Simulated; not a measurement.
# B2Co3Zr, r2SCAN: a self-consistent calculation at fixed positions

Program: an electronic-structure code (development build), plane waves with its own PAW datasets. The cell is a known structure type with other elements put in, then strained and with its atoms displaced. It was generated, and needn't be a real material.

## Input

Lengths are in Å, energies in eV and positions fractional. Keys for the starting density, mixing and convergence are left out.

```yaml
crystal:
  lattice:
    - [2.245205, 3.990154, 0.026873]
    - [-2.434181, 4.09926, -0.001421]
    - [0.017748, 0.009218, 3.079142]
  atoms:
    - { symbol: B, position: [0.352557, 0.309334, 0.003212] }
    - { symbol: B, position: [0.656771, 0.676901, 0.027468] }
    - { symbol: Co, position: [0.487018, 0.509473, 0.525637] }
    - { symbol: Co, position: [0.494696, 0.99415, 0.473017] }
    - { symbol: Co, position: [0.001733, 0.492153, 0.52767] }
    - { symbol: Zr, position: [0.050138, 0.966197, 0.966522] }
kpoints:
  mp_grid: { grid: [5, 4, 6], shift: [0.0, 0.5, 0.5] }
magnetization:
  spin_polarized: false
scf:
  occupations: { method: fermi_dirac }
  lower_state_search: "off"
hamiltonian:
  pseudopotentials: { kind: paw }
  xc: r2scan
basis:
  ecutwfc: 500
```

## Result

- Free energy: -19904.8218 eV per cell, -3317.4703 eV per atom (its zero depends on the PAW datasets)
- Energy extrapolated to zero smearing: -19904.7759 eV per cell
- Valence electrons: 69
- k-points at the start of the run: 60
- Spin: not polarised

Electrons near each atom are the smooth valence density's integral over a sphere (radii in Å: B 1.15, Co 1.39, Zr 1.40). The spheres may overlap, only waves up to 11 Å⁻¹ are summed, and the values aren't ionic charges.

| Atom | Electrons |
|---|---|
| B 1 | 3.22 |
| B 2 | 3.31 |
| Co 3 | 17.87 |
| Co 4 | 17.96 |
| Co 5 | 17.77 |
| Zr 6 | 10.29 |

Long-wave Fourier components of the smooth valence density, as its integral over the cell times exp(-iG·r), in electrons:

| h k l | d, Å | Re | Im |
|---|---|---|---|
| 0 1 0 | 4.131 | -8.16 | 2.33 |
| 1 1 0 | 4.041 | -8.44 | -2.10 |
| 1 0 0 | 3.967 | -9.00 | -4.18 |
| 0 0 1 | 3.079 | -29.1 | 3.11 |
| 0 1 -1 | 2.477 | 14.7 | 5.08 |
| 0 1 1 | 2.460 | 14.6 | -4.33 |
| 1 1 1 | 2.457 | 14.3 | 3.32 |
| 1 0 1 | 2.448 | 14.6 | 3.13 |
| 1 1 -1 | 2.441 | 14.5 | -2.31 |
| 1 0 -1 | 2.417 | 13.4 | -2.96 |
| 1 2 0 | 2.383 | -5.06 | 0.77 |
| 1 -1 0 | 2.338 | -5.80 | 0.00 |
| 2 1 0 | 2.289 | -5.51 | -1.95 |
| 0 2 0 | 2.066 | 31.5 | 1.81 |

This state isn't known to be the ground state.
